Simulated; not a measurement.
# K2F6CrNa, r2SCAN +U: a self-consistent calculation at fixed positions

Program: an electronic-structure code (development build), plane waves with its own PAW datasets. The cell is a known structure type with other elements put in, at an estimated volume. It was generated, and needn't be a real material.

## Input

Lengths are in Å, energies in eV and positions fractional. Keys for the starting density, mixing and convergence are left out.

```yaml
crystal:
  lattice:
    - [0.0, 4.132983, 4.132983]
    - [4.132983, 0.0, 4.132983]
    - [4.132983, 4.132983, 0.0]
  atoms:
    - { symbol: K, position: [0.25, 0.25, 0.25], spin: 0.0 }
    - { symbol: K, position: [0.75, 0.75, 0.75], spin: 0.0 }
    - { symbol: F, position: [0.762, 0.238, 0.238], spin: 0.0 }
    - { symbol: F, position: [0.238, 0.762, 0.238], spin: 0.0 }
    - { symbol: F, position: [0.238, 0.762, 0.762], spin: 0.0 }
    - { symbol: F, position: [0.762, 0.238, 0.762], spin: 0.0 }
    - { symbol: F, position: [0.238, 0.238, 0.762], spin: 0.0 }
    - { symbol: F, position: [0.762, 0.762, 0.238], spin: 0.0 }
    - { symbol: Cr, position: [0.0, 0.0, 0.0], spin: 3.0 }
    - { symbol: Na, position: [0.5, 0.5, 0.5], spin: 0.0 }
kpoints:
  mp_grid: { grid: [4, 4, 4], shift: [0.0, 0.0, 0.0] }
magnetization:
  spin_polarized: true
scf:
  occupations: { method: fermi_dirac }
hamiltonian:
  pseudopotentials: { kind: paw }
  xc: r2scan
  hubbard:
    projectors: all-electron-ortho-atomic
    sites: [{ species: Cr, l: d, u_eff: 6.4 }]
    double_counting: amf
basis:
  ecutwfc: 500
```

## Result

- Free energy: -12832.0440 eV per cell, -1283.2044 eV per atom (its zero depends on the PAW datasets)
- Energy extrapolated to zero smearing: -12832.0440 eV per cell
- Valence electrons: 83
- k-points at the start of the run: 36 (the crystal's symmetry wasn't imposed)
- Spin: collinear
- Total spin moment of the cell: about 1.0 μB

Electrons near each atom are the smooth valence density's integral over a sphere (radii in Å: K 1.40, F 0.96, Cr 1.40, Na 1.40). The spheres may overlap, only waves up to 11 Å⁻¹ are summed, and the values aren't ionic charges. The spin moments are the program's own, from other spheres that don't overlap.

| Atom | Electrons | Spin moment, μB |
|---|---|---|
| K 1 | 7.82 | 0.00 |
| K 2 | 7.82 | 0.00 |
| F 3 | 6.75 | 0.01 |
| F 4 | 6.75 | 0.05 |
| F 5 | 6.75 | 0.01 |
| F 6 | 6.75 | 0.05 |
| F 7 | 6.75 | 0.01 |
| F 8 | 6.75 | 0.01 |
| Cr 9 | 13.72 | 0.74 |
| Na 10 | 8.70 | 0.00 |

Eigenvalues of the Hubbard occupation matrices (spin up; spin down):

- Cr 9 3d: 0.07 0.17 0.20 0.98 0.98; 0.08 0.08 0.21 0.24 0.99

Long-wave Fourier components of the smooth valence density, as its integral over the cell times exp(-iG·r), in electrons:

| h k l | d, Å | Re | Im |
|---|---|---|---|
| 0 0 1 | 4.772 | 6.52 | 0.00 |
| 0 1 0 | 4.772 | 6.52 | 0.00 |
| 1 0 0 | 4.772 | 6.52 | 0.00 |
| 1 1 1 | 4.772 | 6.52 | 0.00 |
| 0 1 1 | 4.133 | 18.2 | 0.00 |
| 1 0 1 | 4.133 | 18.2 | 0.00 |
| 1 1 0 | 4.133 | 18.2 | 0.00 |
| 0 1 -1 | 2.922 | 14.8 | 0.00 |
| 1 0 -1 | 2.922 | 14.7 | 0.00 |
| 1 1 2 | 2.922 | 14.8 | 0.00 |
| 1 2 1 | 2.922 | 14.7 | 0.00 |
| 1 -1 0 | 2.922 | 14.8 | 0.00 |
| 2 1 1 | 2.922 | 14.7 | 0.00 |
| 0 1 2 | 2.492 | 1.17 | 0.00 |

This state isn't known to be the ground state.
